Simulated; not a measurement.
# Ag8S4, RPBE: a self-consistent calculation at fixed positions

Program: an electronic-structure code (development build), plane waves with its own PAW datasets. The cell is disordered. It was generated, and needn't be a real material.

## Input

Lengths are in Å, energies in eV and positions fractional. Keys for the starting density, mixing and convergence are left out.

```yaml
crystal:
  lattice:
    - [5.634711, -1.108754, -1.318853]
    - [-0.643915, 6.086729, 0.614589]
    - [3.762916, -1.31935, 5.854044]
  atoms:
    - { symbol: Ag, position: [0.053135, 0.692943, 0.311394] }
    - { symbol: Ag, position: [0.694525, 0.568973, 0.677017] }
    - { symbol: Ag, position: [0.973551, 0.50517, 0.942682] }
    - { symbol: Ag, position: [0.106311, 0.100814, 0.57582] }
    - { symbol: Ag, position: [0.315747, 0.639133, 0.556632] }
    - { symbol: Ag, position: [0.501324, 0.604596, 0.084531] }
    - { symbol: Ag, position: [0.744958, 0.94411, 0.299041] }
    - { symbol: Ag, position: [0.601213, 0.338316, 0.317368] }
    - { symbol: S, position: [0.653887, 0.139547, 0.651939] }
    - { symbol: S, position: [0.309743, 0.228113, 0.907893] }
    - { symbol: S, position: [0.126409, 0.287565, 0.264695] }
    - { symbol: S, position: [0.654298, 0.016354, 0.945226] }
kpoints:
  mp_grid: { grid: [4, 3, 3], shift: [0.5, 0.0, 0.5] }
magnetization:
  spin_polarized: false
scf:
  occupations: { method: cold, width: 0.0835 }
  lower_state_search: "off"
hamiltonian:
  pseudopotentials: { kind: paw }
  xc: rpbe
basis:
  ecutwfc: 420
```

## Result

- Free energy: -64405.6958 eV per cell, -5367.1413 eV per atom (its zero depends on the PAW datasets)
- Energy extrapolated to zero smearing: -64405.6976 eV per cell
- Valence electrons: 176
- k-points at the start of the run: 18
- Spin: not polarised

Electrons near each atom are the smooth valence density's integral over a sphere (radii in Å: Ag 1.40, S 1.32). The spheres may overlap, only waves up to 11 Å⁻¹ are summed, and the values aren't ionic charges.

| Atom | Electrons |
|---|---|
| Ag 1 | 18.10 |
| Ag 2 | 18.05 |
| Ag 3 | 17.95 |
| Ag 4 | 17.96 |
| Ag 5 | 17.99 |
| Ag 6 | 18.19 |
| Ag 7 | 18.10 |
| Ag 8 | 18.04 |
| S 9 | 5.36 |
| S 10 | 5.24 |
| S 11 | 5.34 |
| S 12 | 5.19 |

Long-wave Fourier components of the smooth valence density, as its integral over the cell times exp(-iG·r), in electrons:

| h k l | d, Å | Re | Im |
|---|---|---|---|
| 0 0 1 | 6.604 | -21.3 | -17.9 |
| 0 1 0 | 5.843 | -34.3 | 14.6 |
| 1 0 0 | 5.292 | -1.37 | 13.9 |
| 1 0 1 | 5.014 | 4.86 | 13.8 |
| 1 -1 0 | 4.598 | 9.53 | 0.95 |
| 1 -1 1 | 4.534 | -7.26 | 8.85 |
| 0 1 -1 | 4.495 | -23.1 | 5.72 |
| 0 1 1 | 4.266 | -10.3 | -6.70 |
| 1 0 -1 | 3.592 | -12.5 | 4.84 |
| 1 1 0 | 3.477 | 13.8 | 3.03 |
| 1 1 1 | 3.342 | 11.2 | -14.4 |
| 1 0 2 | 3.339 | -9.80 | -11.7 |
| 0 0 2 | 3.302 | -3.33 | -3.57 |
| 1 -1 -1 | 3.300 | -11.6 | -0.31 |

This state isn't known to be the ground state.
